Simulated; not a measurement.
# PbAs2O6, a composed functional: a self-consistent calculation at fixed positions

Program: an electronic-structure code (development build), plane waves with its own PAW datasets. The cell is a slab in vacuum. It was generated, and needn't be a real material.

## Input

Lengths are in Å, energies in eV and positions fractional. Keys for the starting density, mixing and convergence are left out.

```yaml
crystal:
  lattice:
    - [4.966247, 0.0, 0.0]
    - [2.432653, -4.385287, 0.0]
    - [0.0, 0.0, 16.080303]
  atoms:
    - { symbol: Pb, position: [0.006488, 0.984852, 0.12739] }
    - { symbol: As, position: [0.337276, 0.327812, 0.285341] }
    - { symbol: As, position: [0.660282, 0.672593, 0.283907] }
    - { symbol: O, position: [0.63077, 0.355819, 0.21943] }
    - { symbol: O, position: [0.386221, 0.978825, 0.218489] }
    - { symbol: O, position: [0.001097, 0.611024, 0.21814] }
    - { symbol: O, position: [0.631231, 0.984011, 0.029912] }
    - { symbol: O, position: [0.383553, 0.604951, 0.03085] }
    - { symbol: O, position: [0.993033, 0.371576, 0.035641] }
kpoints:
  mp_grid: { grid: [4, 4, 1], shift: [0.5, 0.0, 0.0] }
magnetization:
  spin_polarized: false
scf:
  occupations: { method: fermi_dirac }
  lower_state_search: "off"
hamiltonian:
  pseudopotentials: { kind: paw }
  xc: { exchange: { rpw86: 0.46, slater: 0.54 }, correlation: pbe }
basis:
  ecutwfc: 420
```

## Result

- Free energy: -24679.7042 eV per cell, -2742.1894 eV per atom (its zero depends on the PAW datasets)
- Energy extrapolated to zero smearing: -24679.5554 eV per cell
- Valence electrons: 80
- k-points at the start of the run: 8
- Spin: not polarised

Electrons near each atom are the smooth valence density's integral over a sphere (radii in Å: Pb 1.40, As 1.40, O 0.95). The spheres may overlap, only waves up to 11 Å⁻¹ are summed, and the values aren't ionic charges.

| Atom | Electrons |
|---|---|
| Pb 1 | 11.83 |
| As 2 | 14.48 |
| As 3 | 14.64 |
| O 4 | 5.64 |
| O 5 | 5.67 |
| O 6 | 5.64 |
| O 7 | 5.12 |
| O 8 | 5.11 |
| O 9 | 5.13 |

Long-wave Fourier components of the smooth valence density, as its integral over the cell times exp(-iG·r), in electrons:

| h k l | d, Å | Re | Im |
|---|---|---|---|
| 0 0 1 | 16.080 | 24.3 | -59.3 |
| 0 0 2 | 8.040 | -25.5 | -14.1 |
| 0 0 3 | 5.360 | 11.7 | 17.2 |
| 0 1 0 | 4.385 | -5.90 | 0.85 |
| 1 0 0 | 4.343 | -7.18 | 0.45 |
| 1 1 0 | 4.300 | -6.47 | 0.28 |
| 0 1 1 | 4.231 | 6.85 | 7.14 |
| 0 1 -1 | 4.231 | 5.81 | -5.73 |
| 1 0 1 | 4.193 | 6.97 | 8.06 |
| 1 0 -1 | 4.193 | 6.76 | -7.19 |
| 1 1 1 | 4.154 | 6.77 | 7.42 |
| 1 1 -1 | 4.154 | 6.69 | -6.99 |
| 0 0 4 | 4.020 | 26.3 | -17.2 |
| 0 1 2 | 3.850 | 9.80 | -11.7 |

This state isn't known to be the ground state.
